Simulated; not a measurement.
# H8Li2B2, r2SCAN: a self-consistent calculation at fixed positions

Program: an electronic-structure code (development build), plane waves with its own PAW datasets. The cell is a slab in vacuum. It was generated, and needn't be a real material.

## Input

Lengths are in Å, energies in eV and positions fractional. Keys for the starting density, mixing and convergence are left out.

```yaml
crystal:
  lattice:
    - [7.695989, 0.0, 0.0]
    - [-0.069613, 3.832784, 0.0]
    - [0.0, 0.0, 19.05523189]
  atoms:
    - { symbol: H, position: [0.950671, 0.218878, 0.55009398] }
    - { symbol: H, position: [0.434718, 0.748736, 0.53894397] }
    - { symbol: Li, position: [0.219817, 0.015045, 0.55392828] }
    - { symbol: Li, position: [0.557777, 0.00388, 0.4684528] }
    - { symbol: B, position: [0.88199, 0.022562, 0.50663369] }
    - { symbol: B, position: [0.399677, 0.486514, 0.51374156] }
    - { symbol: H, position: [0.999865, 0.810801, 0.48029214] }
    - { symbol: H, position: [0.222947, 0.484905, 0.49900287] }
    - { symbol: H, position: [0.768071, 0.832374, 0.52768974] }
    - { symbol: H, position: [0.461265, 0.489737, 0.44607172] }
    - { symbol: H, position: [0.819378, 0.239844, 0.4641693] }
    - { symbol: H, position: [0.456469, 0.230939, 0.5486696] }
kpoints:
  mp_grid: { grid: [3, 5, 1], shift: [0.0, 0.0, 0.0] }
magnetization:
  spin_polarized: false
scf:
  occupations: { method: fermi_dirac }
  lower_state_search: "off"
hamiltonian:
  pseudopotentials: { kind: paw }
  xc: r2scan
efield:
  axis: 3
  dipole_correction: true
  amplitude: 0.277
basis:
  ecutwfc: 500
```

## Result

- Free energy: -853.3011 eV per cell, -71.1084 eV per atom (its zero depends on the PAW datasets)
- Energy extrapolated to zero smearing: -853.3011 eV per cell
- Valence electrons: 20
- k-points at the start of the run: 8
- Spin: not polarised

Electrons near each atom are the smooth valence density's integral over a sphere (radii in Å: H 0.66, Li 1.40, B 1.15). The spheres may overlap, only waves up to 11 Å⁻¹ are summed, and the values aren't ionic charges.

| Atom | Electrons |
|---|---|
| H 1 | 0.77 |
| H 2 | 0.86 |
| Li 3 | 2.52 |
| Li 4 | 2.64 |
| B 5 | 3.40 |
| B 6 | 3.37 |
| H 7 | 0.71 |
| H 8 | 0.67 |
| H 9 | 0.80 |
| H 10 | 0.70 |
| H 11 | 0.75 |
| H 12 | 0.76 |

Long-wave Fourier components of the smooth valence density, as its integral over the cell times exp(-iG·r), in electrons:

| h k l | d, Å | Re | Im |
|---|---|---|---|
| 0 0 1 | 19.055 | -19.3 | 1.05 |
| 0 0 2 | 9.528 | 17.2 | -1.93 |
| 1 0 0 | 7.695 | -2.03 | -0.82 |
| 1 0 1 | 7.135 | 2.91 | 1.09 |
| 1 0 -1 | 7.135 | 0.98 | 0.38 |
| 0 0 3 | 6.352 | -14.2 | 2.50 |
| 1 0 2 | 5.986 | -3.51 | -1.16 |
| 1 0 -2 | 5.986 | 0.10 | 0.17 |
| 1 0 3 | 4.898 | 3.77 | 1.01 |
| 1 0 -3 | 4.898 | -1.10 | -0.73 |
| 0 0 4 | 4.764 | 10.7 | -2.71 |
| 1 0 4 | 4.050 | -3.68 | -0.70 |
| 1 0 -4 | 4.050 | 1.90 | 1.25 |
| 2 0 0 | 3.847 | 1.75 | 4.19 |

This state isn't known to be the ground state.
